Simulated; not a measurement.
# Cl2Sr4Te6Os2, r2SCAN: a self-consistent calculation at fixed positions

Program: an electronic-structure code (development build), plane waves with its own PAW datasets. The cell is a known structure type with other elements put in, at an estimated volume. It was generated, and needn't be a real material.

## Input

Lengths are in Å, energies in eV and positions fractional. Keys for the starting density, mixing and convergence are left out.

```yaml
crystal:
  lattice:
    - [4.56601366, 0.0, 0.0]
    - [0.0, 4.56601366, 0.0]
    - [0.0, 0.0, 16.63728287]
  atoms:
    - { symbol: Cl, position: [0.75, 0.75, 0.42522] }
    - { symbol: Cl, position: [0.25, 0.25, 0.57478] }
    - { symbol: Sr, position: [0.25, 0.25, 0.34513] }
    - { symbol: Sr, position: [0.75, 0.75, 0.65487] }
    - { symbol: Te, position: [0.75, 0.25, 0.23115] }
    - { symbol: Te, position: [0.25, 0.75, 0.23115] }
    - { symbol: Te, position: [0.25, 0.75, 0.76885] }
    - { symbol: Te, position: [0.75, 0.25, 0.76885] }
    - { symbol: Sr, position: [0.25, 0.25, 0.09641] }
    - { symbol: Sr, position: [0.75, 0.75, 0.90359] }
    - { symbol: Os, position: [0.75, 0.75, 0.20748] }
    - { symbol: Os, position: [0.25, 0.25, 0.79252] }
    - { symbol: Te, position: [0.75, 0.75, 0.07533] }
    - { symbol: Te, position: [0.25, 0.25, 0.92467] }
kpoints:
  mp_grid: { grid: [4, 4, 1], shift: [0.5, 0.5, 0.5] }
magnetization:
  spin_polarized: false
scf:
  occupations: { method: fermi_dirac }
  lower_state_search: "off"
hamiltonian:
  pseudopotentials: { kind: paw }
  xc: r2scan
basis:
  ecutwfc: 500
```

## Result

- Free energy: -81150.4634 eV per cell, -5796.4617 eV per atom (its zero depends on the PAW datasets)
- Energy extrapolated to zero smearing: -81150.3167 eV per cell
- Valence electrons: 182
- k-points at the start of the run: 3
- Spin: not polarised

Electrons near each atom are the smooth valence density's integral over a sphere (radii in Å: Cl 1.28, Sr 1.40, Te 1.40, Os 1.40). The spheres may overlap, only waves up to 11 Å⁻¹ are summed, and the values aren't ionic charges.

| Atom | Electrons |
|---|---|
| Cl 1 | 6.17 |
| Cl 2 | 6.17 |
| Sr 3 | 8.14 |
| Sr 4 | 8.14 |
| Te 5 | 14.91 |
| Te 6 | 14.91 |
| Te 7 | 14.91 |
| Te 8 | 14.91 |
| Sr 9 | 8.20 |
| Sr 10 | 8.20 |
| Os 11 | 16.33 |
| Os 12 | 16.33 |
| Te 13 | 14.74 |
| Te 14 | 14.74 |

Long-wave Fourier components of the smooth valence density, as its integral over the cell times exp(-iG·r), in electrons:

| h k l | d, Å | Re | Im |
|---|---|---|---|
| 0 0 1 | 16.637 | 36.3 | 0.00 |
| 0 0 2 | 8.319 | -58.0 | 0.00 |
| 0 0 3 | 5.546 | -24.8 | 0.00 |
| 0 1 1 | 4.403 | 21.0 | 0.00 |
| 0 1 -1 | 4.403 | -21.0 | 0.00 |
| 1 0 1 | 4.403 | 21.0 | 0.00 |
| 1 0 -1 | 4.403 | -21.0 | 0.00 |
| 0 0 4 | 4.159 | 24.7 | 0.00 |
| 0 1 2 | 4.003 | 22.6 | 0.00 |
| 0 1 -2 | 4.003 | -22.6 | 0.00 |
| 1 0 2 | 4.003 | 22.6 | 0.00 |
| 1 0 -2 | 4.003 | -22.6 | 0.00 |
| 0 1 3 | 3.525 | 2.23 | 0.00 |
| 0 1 -3 | 3.525 | -2.23 | 0.00 |

This state isn't known to be the ground state.
